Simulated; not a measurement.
# Ag4I4, r2SCAN0: a self-consistent calculation at fixed positions

Program: an electronic-structure code (development build), plane waves with its own PAW datasets. The cell is a known structure type with other elements put in, then strained and with its atoms displaced. It was generated, and needn't be a real material.

## Input

Lengths are in Å, energies in eV and positions fractional. Keys for the starting density, mixing and convergence are left out.

```yaml
crystal:
  lattice:
    - [4.289709, 3.6e-05, -0.001753]
    - [3.6e-05, 4.289732, 0.001066]
    - [-0.005533, 0.003364, 13.549641]
  atoms:
    - { symbol: Ag, position: [0.997357, 0.98664, 0.001782] }
    - { symbol: Ag, position: [0.525043, 0.99617, 0.50703] }
    - { symbol: Ag, position: [0.493055, 0.509642, 0.998207] }
    - { symbol: Ag, position: [0.026361, 0.507763, 0.502805] }
    - { symbol: I, position: [0.270551, 0.266385, 0.148741] }
    - { symbol: I, position: [0.254634, 0.271789, 0.651793] }
    - { symbol: I, position: [0.744631, 0.762993, 0.353807] }
    - { symbol: I, position: [0.757862, 0.732209, 0.846823] }
kpoints:
  mp_grid: { grid: [3, 3, 1], shift: [0, 0, 0] }
magnetization:
  spin_polarized: false
scf:
  occupations: { method: fermi_dirac }
hamiltonian:
  pseudopotentials: { kind: paw }
  xc: r2scan0
basis:
  ecutwfc: 500
```

## Result

The hybrid ran on the mesh above. Its free energy and density were then corrected to a 4×4×2 mesh, by adding the change that an r2SCAN run showed between the two meshes.

- Free energy: -60527.8312 eV per cell, -7565.9789 eV per atom (its zero depends on the PAW datasets)
- Valence electrons: 144
- k-points at the start of the run: 5
- Spin: not polarised

Electrons near each atom are the smooth valence density's integral over a sphere (radii in Å: Ag 1.40, I 1.40). The spheres may overlap, only waves up to 11 Å⁻¹ are summed, and the values aren't ionic charges.

| Atom | Electrons |
|---|---|
| Ag 1 | 18.12 |
| Ag 2 | 18.19 |
| Ag 3 | 18.22 |
| Ag 4 | 18.20 |
| I 5 | 15.21 |
| I 6 | 15.23 |
| I 7 | 15.21 |
| I 8 | 15.20 |

Long-wave Fourier components of the smooth valence density, as the integral over the cell of the density times exp(-iG·r), in electrons:

| h k l | d, Å | Re | Im |
|---|---|---|---|
| 0 0 1 | 13.550 | -0.31 | 1.76 |
| 0 0 2 | 6.775 | 50.5 | -2.08 |
| 0 0 3 | 4.516 | -0.18 | 0.52 |
| 0 1 0 | 4.290 | -3.47 | 3.39 |
| 1 0 0 | 4.290 | -1.84 | -0.45 |
| 1 0 -1 | 4.091 | 0.03 | -1.98 |
| 0 1 1 | 4.090 | -1.44 | -1.86 |
| 0 1 -1 | 4.089 | -1.01 | 2.64 |
| 1 0 1 | 4.089 | -0.26 | 0.25 |
| 1 0 -2 | 3.626 | 44.7 | -2.39 |
| 0 1 2 | 3.625 | -43.1 | 4.22 |
| 0 1 -2 | 3.623 | 45.1 | 2.27 |
| 1 0 2 | 3.623 | -43.7 | 1.65 |
| 0 0 4 | 3.387 | 18.2 | -3.08 |

This state isn't known to be the ground state.
